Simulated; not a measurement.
# RhLiO2, r2SCAN +U with spin-orbit coupling: a self-consistent calculation at fixed positions

Program: an electronic-structure code (development build), plane waves with its own PAW datasets. The cell is strained, with displaced atoms. It was generated, and needn't be a real material.

## Input

Lengths are in Å, energies in eV and positions fractional. Keys for the starting density, mixing and convergence are left out.

```yaml
crystal:
  lattice:
    - [3.048377, 0.002012, -0.001221]
    - [-1.522447, 2.654455, 0.002992]
    - [-1.525535, 0.888488, 4.831786]
  atoms:
    - { symbol: Rh, position: [0.981632, 0.984382, 0.995348], spin: 1, spin_axis: [-0.29655, 0.17272, 0.93927] }
    - { symbol: Li, position: [0.484765, 0.480679, 0.499543] }
    - { symbol: O, position: [0.271145, 0.730831, 0.752587] }
    - { symbol: O, position: [0.7377, 0.236672, 0.245074] }
kpoints:
  mp_grid: { grid: [7, 7, 4], shift: [0.5, 0.0, 0.0] }
magnetization:
  noncollinear: true
  spin_orbit: true
scf:
  occupations: { method: fermi_dirac }
hamiltonian:
  pseudopotentials: { kind: paw_fr }
  xc: r2scan
  hubbard:
    projectors: all-electron-ortho-atomic
    sites: [{ species: Rh, l: d, u_eff: 1.09 }]
basis:
  ecutwfc: 500
```

## Result

- Free energy: -7750.3726 eV per cell, -1937.5931 eV per atom (its zero depends on the PAW datasets)
- Energy extrapolated to zero smearing: -7750.3726 eV per cell
- Valence electrons: 32
- k-points at the start of the run: 196
- Spin: spinor wavefunctions, with every site's spin moment under 0.01 μB

Electrons near each atom are the smooth valence density's integral over a sphere (radii in Å: Rh 1.40, Li 1.40, O 0.95). The spheres may overlap, only waves up to 11 Å⁻¹ are summed, and the values aren't ionic charges.

| Atom | Electrons |
|---|---|
| Rh 1 | 16.34 |
| Li 2 | 3.16 |
| O 3 | 5.67 |
| O 4 | 5.66 |

Eigenvalues of the Hubbard occupation matrices (spin and orbital together):

- Rh 1 4d: 0.40 0.40 0.40 0.40 0.99 0.99 0.99 0.99 1.00 1.00

Long-wave Fourier components of the smooth valence density, as the integral over the cell of the density times exp(-iG·r), in electrons:

| h k l | d, Å | Re | Im |
|---|---|---|---|
| 0 0 1 | 4.830 | 11.7 | 0.39 |
| 0 1 0 | 2.611 | 7.48 | 0.69 |
| 1 0 0 | 2.602 | 6.73 | 0.92 |
| 1 -1 -1 | 2.600 | 8.41 | -0.19 |
| 0 1 1 | 2.495 | 2.83 | 0.50 |
| 1 0 -1 | 2.485 | 2.85 | 1.21 |
| 1 -1 0 | 2.481 | 2.96 | 1.12 |
| 0 0 2 | 2.415 | 2.80 | 0.41 |
| 0 1 -1 | 2.140 | 15.4 | 1.31 |
| 1 0 1 | 2.137 | 15.3 | 1.09 |
| 1 -1 -2 | 2.136 | 15.3 | -1.28 |
| 0 1 2 | 1.960 | 4.87 | 0.82 |
| 1 0 -2 | 1.954 | 5.41 | 0.22 |
| 1 -1 1 | 1.951 | 4.19 | 0.43 |

This state isn't known to be the ground state.
